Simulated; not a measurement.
# Mn2Cl4, LDA +U: a self-consistent calculation at fixed positions

Program: an electronic-structure code (development build), plane waves with its own PAW datasets. The cell is a known structure type with other elements put in, at an estimated volume. It was generated, and needn't be a real material.

## Input

Lengths are in Å, energies in eV and positions fractional. Keys for the starting density, mixing and convergence are left out.

```yaml
crystal:
  lattice:
    - [6.0809, 0.0, 0.0]
    - [0.0, 6.742532, 0.0]
    - [0.0, 0.0, 3.550415]
  symmetry: { detect: false, time_reversal: true }
  atoms:
    - { symbol: Mn, position: [0.0, 0.0, 0.0], spin: 4.5 }
    - { symbol: Mn, position: [0.5, 0.5, 0.5], spin: 4.5 }
    - { symbol: Cl, position: [0.278, 0.362, 0.0] }
    - { symbol: Cl, position: [0.722, 0.638, 0.0] }
    - { symbol: Cl, position: [0.778, 0.138, 0.5] }
    - { symbol: Cl, position: [0.222, 0.862, 0.5] }
kpoints:
  mp_grid: { grid: [3, 3, 5], shift: [0.5, 0.0, 0.5] }
magnetization:
  spin_polarized: true
  magnetic_field: -9.53
scf:
  occupations: { method: fermi_dirac }
  lower_state_search: standard
hamiltonian:
  pseudopotentials: { kind: paw }
  xc: lda
  hubbard:
    projectors: all-electron-ortho-atomic
    sites: [{ species: Mn, l: d, u_eff: 5.95 }]
basis:
  ecutwfc: 420
```

## Result

- Free energy: -11861.4071 eV per cell, -1976.9012 eV per atom (its zero depends on the PAW datasets)
- Energy extrapolated to zero smearing: -11861.4071 eV per cell
- Valence electrons: 58
- k-points at the start of the run: 23
- Spin: collinear
- Total spin moment of the cell: about 0.0 μB

Electrons near each atom are the smooth valence density's integral over a sphere (radii in Å: Mn 1.40, Cl 1.28). The spheres may overlap, only waves up to 11 Å⁻¹ are summed, and the values aren't ionic charges. The spin moments are the program's own, from other spheres that don't overlap.

| Atom | Electrons | Spin moment, μB |
|---|---|---|
| Mn 1 | 13.92 | -4.41 |
| Mn 2 | 13.92 | 4.41 |
| Cl 3 | 6.25 | 0.03 |
| Cl 4 | 6.25 | 0.03 |
| Cl 5 | 6.25 | -0.03 |
| Cl 6 | 6.25 | -0.03 |

Long-wave Fourier components of the smooth valence density, as its integral over the cell times exp(-iG·r), in electrons:

| h k l | d, Å | Re | Im |
|---|---|---|---|
| 1 1 0 | 4.516 | 26.8 | 0.00 |
| 1 -1 0 | 4.516 | 26.8 | 0.00 |
| 0 2 0 | 3.371 | 19.3 | 0.00 |
| 0 1 1 | 3.142 | 11.3 | 0.00 |
| 0 1 -1 | 3.142 | 11.3 | 0.00 |
| 1 0 1 | 3.066 | 18.1 | 0.00 |
| 1 0 -1 | 3.066 | 18.1 | 0.00 |
| 2 0 0 | 3.040 | 7.39 | 0.00 |
| 1 2 0 | 2.949 | 13.3 | 0.00 |
| 1 -2 0 | 2.949 | -13.3 | 0.00 |
| 1 1 1 | 2.791 | -9.36 | 0.00 |
| 1 1 -1 | 2.791 | -9.36 | 0.00 |
| 1 -1 1 | 2.791 | 9.36 | 0.00 |
| 1 -1 -1 | 2.791 | 9.36 | 0.00 |

This state isn't known to be the ground state.
